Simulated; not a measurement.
# LuN, r2SCAN: a self-consistent calculation at fixed positions

Program: an electronic-structure code (development build), plane waves with its own PAW datasets. The cell is a known structure type with other elements put in, then strained and with its atoms displaced. It was generated, and needn't be a real material.

## Input

Lengths are in Å, energies in eV and positions fractional. Keys for the starting density, mixing and convergence are left out.

```yaml
crystal:
  lattice:
    - [0.003457, 2.451598, 2.426348]
    - [2.4468, 0.024219, 2.405586]
    - [2.452942, 2.436978, 0.018077]
  atoms:
    - { symbol: Lu, position: [0.959471, 0.988332, 0.09068] }
    - { symbol: "N", position: [0.45787, 0.535509, 0.402729] }
kpoints:
  mp_grid: { grid: [6, 6, 6], shift: [0.0, 0.5, 0.5] }
magnetization:
  spin_polarized: false
scf:
  occupations: { method: fermi_dirac }
  lower_state_search: "off"
hamiltonian:
  pseudopotentials: { kind: paw }
  xc: r2scan
basis:
  ecutwfc: 500
```

## Result

- Free energy: -15131.9632 eV per cell, -7565.9816 eV per atom (its zero depends on the PAW datasets)
- Energy extrapolated to zero smearing: -15131.9632 eV per cell
- Valence electrons: 30
- k-points at the start of the run: 108
- Spin: not polarised

Electrons near each atom are the smooth valence density's integral over a sphere (radii in Å: Lu 1.40, N 1.02). The spheres may overlap, only waves up to 11 Å⁻¹ are summed, and the values aren't ionic charges.

| Atom | Electrons |
|---|---|
| Lu 1 | 23.29 |
| N 2 | 4.99 |

Long-wave Fourier components of the smooth valence density, as the integral over the cell of the density times exp(-iG·r), in electrons:

| h k l | d, Å | Re | Im |
|---|---|---|---|
| 1 1 1 | 2.822 | 13.5 | -6.04 |
| 1 0 0 | 2.817 | 12.8 | 3.30 |
| 0 0 1 | 2.794 | 11.2 | -10.9 |
| 0 1 0 | 2.785 | 13.2 | 1.94 |
| 0 1 1 | 2.448 | 15.9 | -6.05 |
| 1 0 1 | 2.432 | 16.0 | -2.38 |
| 1 1 0 | 2.407 | 17.0 | 4.91 |
| 1 1 2 | 1.729 | 7.74 | -6.24 |
| 2 1 1 | 1.724 | 11.4 | 1.33 |
| 1 -1 0 | 1.722 | 11.6 | 2.59 |
| 1 0 -1 | 1.717 | 8.51 | 7.20 |
| 1 2 1 | 1.715 | 11.7 | -1.14 |
| 0 1 -1 | 1.697 | 9.21 | 5.11 |
| 1 2 2 | 1.476 | 5.76 | -6.43 |

This state isn't known to be the ground state.
